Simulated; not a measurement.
# PbI2, PBEsol: a self-consistent calculation at fixed positions

Program: an electronic-structure code (development build), plane waves with its own PAW datasets. The cell matches entry 9009114 of the Crystallography Open Database, at 1.020 times its volume per atom.

## Input

Lengths are in Å, energies in eV and positions fractional. Keys for the starting density, mixing and convergence are left out.

```yaml
crystal:
  lattice:
    - [4.585265, 0.0, 0.0]
    - [-2.292633, 3.970961, 0.0]
    - [0.0, 0.0, 7.023358]
  atoms:
    - { symbol: Pb, position: [0.0, 0.0, 0.0] }
    - { symbol: I, position: [0.33333, 0.66667, 0.265] }
    - { symbol: I, position: [0.66667, 0.33333, 0.735] }
kpoints:
  mp_grid: { grid: [5, 5, 3], shift: [0.0, 0.0, 0.5] }
magnetization:
  spin_polarized: false
scf:
  occupations: { method: cold, width: 0.0243 }
  lower_state_search: "off"
hamiltonian:
  pseudopotentials: { kind: paw }
  xc: pbesol
basis:
  ecutwfc: 420
```

## Result

- Free energy: -26621.3531 eV per cell, -8873.7844 eV per atom (its zero depends on the PAW datasets)
- Energy extrapolated to zero smearing: -26621.3531 eV per cell
- Valence electrons: 48
- k-points at the start of the run: 12
- Spin: not polarised

Electrons near each atom are the smooth valence density's integral over a sphere (radii in Å: Pb 1.40, I 1.40). The spheres may overlap, only waves up to 11 Å⁻¹ are summed, and the values aren't ionic charges.

| Atom | Electrons |
|---|---|
| Pb 1 | 11.83 |
| I 2 | 15.07 |
| I 3 | 15.07 |

Long-wave Fourier components of the smooth valence density, as its integral over the cell times exp(-iG·r), in electrons:

| h k l | d, Å | Re | Im |
|---|---|---|---|
| 0 0 1 | 7.023 | 9.21 | 0.00 |
| 0 1 0 | 3.971 | -3.00 | 0.00 |
| 1 -1 0 | 3.971 | -3.00 | 0.00 |
| 1 0 0 | 3.971 | -3.00 | 0.00 |
| 0 0 2 | 3.512 | -13.9 | 0.00 |
| 0 1 1 | 3.457 | 29.0 | 0.00 |
| 0 1 -1 | 3.457 | -10.0 | 0.00 |
| 1 0 1 | 3.457 | -10.0 | 0.00 |
| 1 0 -1 | 3.457 | 29.0 | 0.00 |
| 1 -1 1 | 3.457 | 29.0 | 0.00 |
| 1 -1 -1 | 3.457 | -10.0 | 0.00 |
| 0 1 2 | 2.631 | 12.4 | 0.00 |
| 0 1 -2 | 2.631 | 18.0 | 0.00 |
| 1 0 2 | 2.631 | 18.0 | 0.00 |

This state isn't known to be the ground state.
